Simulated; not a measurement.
# SiF4, a composed functional: a self-consistent calculation at fixed positions

Program: an electronic-structure code (development build), plane waves with its own PAW datasets. The system is an isolated atom, molecule or cluster in a periodic box.

## Input

Lengths are in Å, energies in eV and positions fractional. Keys for the starting density, mixing and convergence are left out.

```yaml
crystal:
  lattice:
    - [14.099763, 0.0, 0.0]
    - [0.0, 14.109896, 0.0]
    - [0.0, 0.0, 13.961652]
  atoms:
    - { symbol: Si, position: [0.495738771, 0.520662546, 0.52762464] }
    - { symbol: F, position: [0.412898593, 0.587397911, 0.565236796] }
    - { symbol: F, position: [0.456948817, 0.412602089, 0.549496635] }
    - { symbol: F, position: [0.587101407, 0.549455691, 0.583016939] }
    - { symbol: F, position: [0.508559345, 0.534819071, 0.416983061] }
kpoints:
  mp_grid: { grid: [1, 1, 1], shift: [0.0, 0.0, 0.0] }
magnetization:
  spin_polarized: false
scf:
  occupations: { method: fermi_dirac, width: 0.0145 }
  lower_state_search: "off"
hamiltonian:
  pseudopotentials: { kind: paw }
  xc: { exchange: r2scan, correlation: pbe }
basis:
  ecutwfc: 500
```

## Result

- Free energy: -3883.0790 eV per cell, -776.6158 eV per atom (its zero depends on the PAW datasets)
- Energy extrapolated to zero smearing: -3883.0790 eV per cell
- Valence electrons: 32
- k-points at the start of the run: 1
- Spin: not polarised

Electrons near each atom are the smooth valence density's integral over a sphere (radii in Å: Si 1.40, F 0.96). The spheres may overlap, only waves up to 11 Å⁻¹ are summed, and the values aren't ionic charges.

| Atom | Electrons |
|---|---|
| Si 1 | 8.11 |
| F 2 | 6.84 |
| F 3 | 6.80 |
| F 4 | 6.85 |
| F 5 | 6.85 |

Long-wave Fourier components of the smooth valence density, as its integral over the cell times exp(-iG·r), in electrons:

| h k l | d, Å | Re | Im |
|---|---|---|---|
| 0 1 0 | 14.110 | -28.8 | 4.10 |
| 1 0 0 | 14.100 | -29.1 | -1.63 |
| 0 0 1 | 13.962 | -28.6 | 5.54 |
| 1 1 0 | 9.974 | 26.0 | -2.34 |
| 1 -1 0 | 9.974 | 26.5 | 4.28 |
| 0 1 1 | 9.924 | 25.0 | -8.03 |
| 0 1 -1 | 9.924 | 26.4 | 1.22 |
| 1 0 1 | 9.921 | 26.4 | -2.70 |
| 1 0 -1 | 9.921 | 25.6 | 6.19 |
| 1 1 1 | 8.116 | -23.0 | 5.19 |
| 1 1 -1 | 8.116 | -23.3 | -2.01 |
| 1 -1 1 | 8.116 | -24.2 | -0.14 |
| 1 -1 -1 | 8.116 | -23.0 | -7.54 |
| 0 2 0 | 7.055 | 20.4 | -7.53 |

This state isn't known to be the ground state.
